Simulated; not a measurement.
# Ga4Na, PBEsol: a self-consistent calculation at fixed positions

Program: an electronic-structure code (development build), plane waves with its own PAW datasets. The cell is disordered. It was generated, and needn't be a real material.

## Input

Lengths are in Å, energies in eV and positions fractional. Keys for the starting density, mixing and convergence are left out.

```yaml
crystal:
  lattice:
    - [5.642135, 0.204796, 0.042223]
    - [0.517364, 4.058063, 0.512642]
    - [-0.412006, -0.077328, 4.935579]
  atoms:
    - { symbol: Ga, position: [0.31091, 0.303917, 0.489983] }
    - { symbol: Ga, position: [0.005592, 0.943886, 0.676425] }
    - { symbol: Na, position: [0.457907, 0.910156, 0.036546] }
    - { symbol: Ga, position: [0.981937, 0.743712, 0.185761] }
    - { symbol: Ga, position: [0.71257, 0.528247, 0.571355] }
kpoints:
  mp_grid: { grid: [3, 5, 4], shift: [0.5, 0.0, 0.0] }
magnetization:
  spin_polarized: false
scf:
  occupations: { method: gaussian, width: 0.0104 }
  lower_state_search: "off"
hamiltonian:
  pseudopotentials: { kind: paw }
  xc: pbesol
basis:
  ecutwfc: 420
```

## Result

- Free energy: -16448.1923 eV per cell, -3289.6385 eV per atom (its zero depends on the PAW datasets)
- Energy extrapolated to zero smearing: -16448.1922 eV per cell
- Valence electrons: 61
- k-points at the start of the run: 31
- Spin: not polarised

Electrons near each atom are the smooth valence density's integral over a sphere (radii in Å: Ga 1.40, Na 1.40). The spheres may overlap, only waves up to 11 Å⁻¹ are summed, and the values aren't ionic charges.

| Atom | Electrons |
|---|---|
| Ga 1 | 11.89 |
| Ga 2 | 12.02 |
| Na 3 | 8.34 |
| Ga 4 | 11.92 |
| Ga 5 | 11.92 |

Long-wave Fourier components of the smooth valence density, as its integral over the cell times exp(-iG·r), in electrons:

| h k l | d, Å | Re | Im |
|---|---|---|---|
| 1 0 0 | 5.547 | 8.20 | -0.68 |
| 0 0 1 | 4.908 | -14.1 | 2.09 |
| 0 1 0 | 4.043 | 1.88 | 9.94 |
| 1 0 -1 | 3.860 | 2.53 | -1.37 |
| 1 1 0 | 3.570 | -3.72 | 4.25 |
| 1 0 1 | 3.515 | -5.20 | -0.12 |
| 0 1 1 | 3.308 | 18.5 | 16.5 |
| 1 -1 0 | 3.030 | 15.5 | -19.3 |
| 0 1 -1 | 2.962 | 7.38 | 9.58 |
| 1 1 1 | 2.942 | 6.36 | 10.2 |
| 1 1 -1 | 2.835 | -11.0 | -10.7 |
| 2 0 0 | 2.773 | 8.63 | 6.63 |
| 1 -1 -1 | 2.750 | -19.8 | -1.48 |
| 2 0 -1 | 2.518 | 12.2 | 5.62 |

This state isn't known to be the ground state.
